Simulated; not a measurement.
# Zn2CuAs2O8, PBE: a self-consistent calculation at fixed positions

Program: an electronic-structure code (development build), plane waves with its own PAW datasets. The cell is strained, with displaced atoms. It was generated, and needn't be a real material.

## Input

Lengths are in Å, energies in eV and positions fractional. Keys for the starting density, mixing and convergence are left out.

```yaml
crystal:
  lattice:
    - [5.059361, 0.016241, -0.024017]
    - [0.489511, 6.672907, -0.039102]
    - [-2.043191, -1.777388, 4.393682]
  atoms:
    - { symbol: Zn, position: [0.250335, 0.193677, 0.748558] }
    - { symbol: Zn, position: [0.78649, 0.813853, 0.257717] }
    - { symbol: Cu, position: [0.4806, 0.498461, 0.489537] }
    - { symbol: As, position: [0.889415, 0.276899, 0.141634] }
    - { symbol: As, position: [0.152853, 0.724, 0.872155] }
    - { symbol: O, position: [0.172989, 0.339305, 0.114938] }
    - { symbol: O, position: [0.829545, 0.65466, 0.88137] }
    - { symbol: O, position: [0.884128, 0.1069, 0.350028] }
    - { symbol: O, position: [0.093761, 0.879462, 0.668496] }
    - { symbol: O, position: [0.643395, 0.163307, 0.746953] }
    - { symbol: O, position: [0.372041, 0.836764, 0.228343] }
    - { symbol: O, position: [0.75543, 0.514851, 0.287592] }
    - { symbol: O, position: [0.231877, 0.479826, 0.718769] }
kpoints:
  mp_grid: { grid: [4, 3, 4], shift: [0.0, 0.5, 0.0] }
magnetization:
  spin_polarized: false
scf:
  occupations: { method: fermi_dirac }
  lower_state_search: "off"
hamiltonian:
  pseudopotentials: { kind: paw }
  xc: pbe
basis:
  ecutwfc: 420
```

## Result

- Free energy: -27508.1707 eV per cell, -2116.0131 eV per atom (its zero depends on the PAW datasets)
- Energy extrapolated to zero smearing: -27508.1095 eV per cell
- Valence electrons: 121
- k-points at the start of the run: 26
- Spin: not polarised

Electrons near each atom are the smooth valence density's integral over a sphere (radii in Å: Zn 1.40, Cu 1.40, As 1.40, O 0.95). The spheres may overlap, only waves up to 11 Å⁻¹ are summed, and the values aren't ionic charges.

| Atom | Electrons |
|---|---|
| Zn 1 | 11.76 |
| Zn 2 | 12.00 |
| Cu 3 | 18.65 |
| As 4 | 16.42 |
| As 5 | 17.23 |
| O 6 | 5.95 |
| O 7 | 5.77 |
| O 8 | 5.71 |
| O 9 | 5.83 |
| O 10 | 5.66 |
| O 11 | 5.82 |
| O 12 | 5.79 |
| O 13 | 5.91 |

Long-wave Fourier components of the smooth valence density, as its integral over the cell times exp(-iG·r), in electrons:

| h k l | d, Å | Re | Im |
|---|---|---|---|
| 0 1 0 | 6.172 | -16.9 | -0.26 |
| 1 0 0 | 4.617 | 9.08 | -3.42 |
| 0 1 -1 | 4.455 | 8.27 | 0.67 |
| 0 0 1 | 4.374 | -0.81 | -1.17 |
| 1 0 -1 | 4.108 | -8.09 | -0.02 |
| 1 1 -1 | 3.966 | 5.18 | -3.41 |
| 1 -1 0 | 3.864 | 12.2 | 2.89 |
| 1 1 0 | 3.550 | 13.7 | 3.21 |
| 0 2 -1 | 3.146 | -53.4 | 1.75 |
| 0 2 0 | 3.086 | -14.2 | 1.32 |
| 0 1 1 | 3.062 | 6.78 | 1.68 |
| 1 -1 -1 | 3.051 | -42.1 | 1.31 |
| 1 2 -1 | 2.882 | 15.6 | -0.80 |
| 1 -1 1 | 2.763 | -5.89 | -2.70 |

This state isn't known to be the ground state.
